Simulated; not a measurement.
# LuBi2O4Br, PBE: a self-consistent calculation at fixed positions

Program: an electronic-structure code (development build), plane waves with its own PAW datasets. The cell is disordered. It was generated, and needn't be a real material.

## Input

Lengths are in Å, energies in eV and positions fractional. Keys for the starting density, mixing and convergence are left out.

```yaml
crystal:
  lattice:
    - [4.578304, -0.154889, -1.647015]
    - [-0.268398, 5.76659, 0.073158]
    - [-0.295153, 1.17055, 5.330003]
  atoms:
    - { symbol: Lu, position: [0.234017, 0.158859, 0.240288] }
    - { symbol: Bi, position: [0.627967, 0.85628, 0.014431] }
    - { symbol: Bi, position: [0.114722, 0.65577, 0.602843] }
    - { symbol: O, position: [0.261353, 0.638578, 0.184674] }
    - { symbol: O, position: [0.585004, 0.517275, 0.524336] }
    - { symbol: O, position: [0.622018, 0.290669, 0.851148] }
    - { symbol: O, position: [0.662693, 0.833403, 0.583694] }
    - { symbol: Br, position: [0.894558, 0.189294, 0.608864] }
kpoints:
  mp_grid: { grid: [4, 3, 4], shift: [0.0, 0.0, 0.0] }
magnetization:
  spin_polarized: false
scf:
  occupations: { method: fermi_dirac }
  lower_state_search: "off"
hamiltonian:
  pseudopotentials: { kind: paw }
  xc: pbe
basis:
  ecutwfc: 420
```

## Result

- Free energy: -44568.7167 eV per cell, -5571.0896 eV per atom (its zero depends on the PAW datasets)
- Energy extrapolated to zero smearing: -44568.6406 eV per cell
- Valence electrons: 86
- k-points at the start of the run: 26
- Spin: not polarised

Electrons near each atom are the smooth valence density's integral over a sphere (radii in Å: Lu 1.40, Bi 1.40, O 0.95, Br 1.40). The spheres may overlap, only waves up to 11 Å⁻¹ are summed, and the values aren't ionic charges.

| Atom | Electrons |
|---|---|
| Lu 1 | 22.58 |
| Bi 2 | 12.75 |
| Bi 3 | 12.69 |
| O 4 | 5.44 |
| O 5 | 5.40 |
| O 6 | 5.41 |
| O 7 | 5.49 |
| Br 8 | 6.18 |

Long-wave Fourier components of the smooth valence density, as its integral over the cell times exp(-iG·r), in electrons:

| h k l | d, Å | Re | Im |
|---|---|---|---|
| 0 1 0 | 5.620 | 6.87 | 0.48 |
| 0 0 1 | 4.920 | -4.82 | -9.13 |
| 1 0 0 | 4.487 | -5.05 | -11.3 |
| 1 0 -1 | 4.207 | 15.1 | 2.60 |
| 0 1 1 | 4.174 | -2.19 | -13.7 |
| 1 -1 -1 | 3.692 | 4.97 | 24.9 |
| 1 1 0 | 3.524 | -12.1 | -2.82 |
| 1 -1 0 | 3.490 | 8.71 | 3.03 |
| 0 1 -1 | 3.360 | 21.5 | 7.45 |
| 1 1 -1 | 3.117 | 6.13 | -16.1 |
| 1 0 1 | 2.823 | -29.7 | 1.23 |
| 0 2 0 | 2.810 | -15.5 | -15.6 |
| 0 2 1 | 2.704 | -19.3 | 10.9 |
| 1 1 1 | 2.665 | -18.3 | 11.7 |

This state isn't known to be the ground state.
